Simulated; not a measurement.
# SiTiAg2Se4, PBE: a self-consistent calculation at fixed positions

Program: an electronic-structure code (development build), plane waves with its own PAW datasets. The cell is a known structure type with other elements put in, at an estimated volume. It was generated, and needn't be a real material.

## Input

Lengths are in Å, energies in eV and positions fractional. Keys for the starting density, mixing and convergence are left out.

```yaml
crystal:
  lattice:
    - [-3.419603, 3.518926, 3.998581]
    - [3.419603, -3.518926, 3.998581]
    - [3.419603, 3.518926, -3.998581]
  atoms:
    - { symbol: Si, position: [0.5, 0.5, 0.0] }
    - { symbol: Ti, position: [0.0, 0.0, 0.0] }
    - { symbol: Ag, position: [0.7092, 0.2092, 0.5] }
    - { symbol: Ag, position: [0.2908, 0.7908, 0.5] }
    - { symbol: Se, position: [0.85125, 0.85325, 0.384] }
    - { symbol: Se, position: [0.46925, 0.46725, 0.616] }
    - { symbol: Se, position: [0.14875, 0.53275, 0.002] }
    - { symbol: Se, position: [0.53075, 0.14675, 0.998] }
kpoints:
  mp_grid: { grid: [4, 4, 4], shift: [0.0, 0.0, 0.0] }
magnetization:
  spin_polarized: false
scf:
  occupations: { method: fermi_dirac }
  lower_state_search: "off"
hamiltonian:
  pseudopotentials: { kind: paw }
  xc: pbe
basis:
  ecutwfc: 420
```

## Result

- Free energy: -40193.2540 eV per cell, -5024.1567 eV per atom (its zero depends on the PAW datasets)
- Energy extrapolated to zero smearing: -40193.0727 eV per cell
- Valence electrons: 118
- k-points at the start of the run: 18
- Spin: not polarised

Electrons near each atom are the smooth valence density's integral over a sphere (radii in Å: Si 1.40, Ti 1.40, Ag 1.40, Se 1.40). The spheres may overlap, only waves up to 11 Å⁻¹ are summed, and the values aren't ionic charges.

| Atom | Electrons |
|---|---|
| Si 1 | 3.71 |
| Ti 2 | 10.28 |
| Ag 3 | 18.08 |
| Ag 4 | 18.08 |
| Se 5 | 15.12 |
| Se 6 | 15.12 |
| Se 7 | 15.12 |
| Se 8 | 15.12 |

Long-wave Fourier components of the smooth valence density, as its integral over the cell times exp(-iG·r), in electrons:

| h k l | d, Å | Re | Im |
|---|---|---|---|
| 0 1 -1 | 5.283 | -11.9 | 0.00 |
| 1 0 0 | 5.283 | -11.9 | 0.00 |
| 1 0 -1 | 5.198 | 5.10 | 0.00 |
| 0 1 0 | 5.198 | 5.10 | 0.00 |
| 0 0 1 | 4.905 | -13.4 | 0.00 |
| 1 -1 0 | 4.905 | -13.4 | 0.00 |
| 1 1 -1 | 3.999 | -37.1 | 0.00 |
| 1 -1 1 | 3.519 | 2.29 | 0.00 |
| 1 -1 -1 | 3.420 | 1.35 | 0.00 |
| 1 1 -2 | 3.099 | 28.6 | 35.0 |
| 0 2 -1 | 3.099 | 28.6 | -35.0 |
| 1 1 0 | 3.099 | 28.6 | 35.0 |
| 2 0 -1 | 3.099 | 28.6 | -35.0 |
| 0 1 -2 | 2.914 | 18.3 | -22.9 |

This state isn't known to be the ground state.
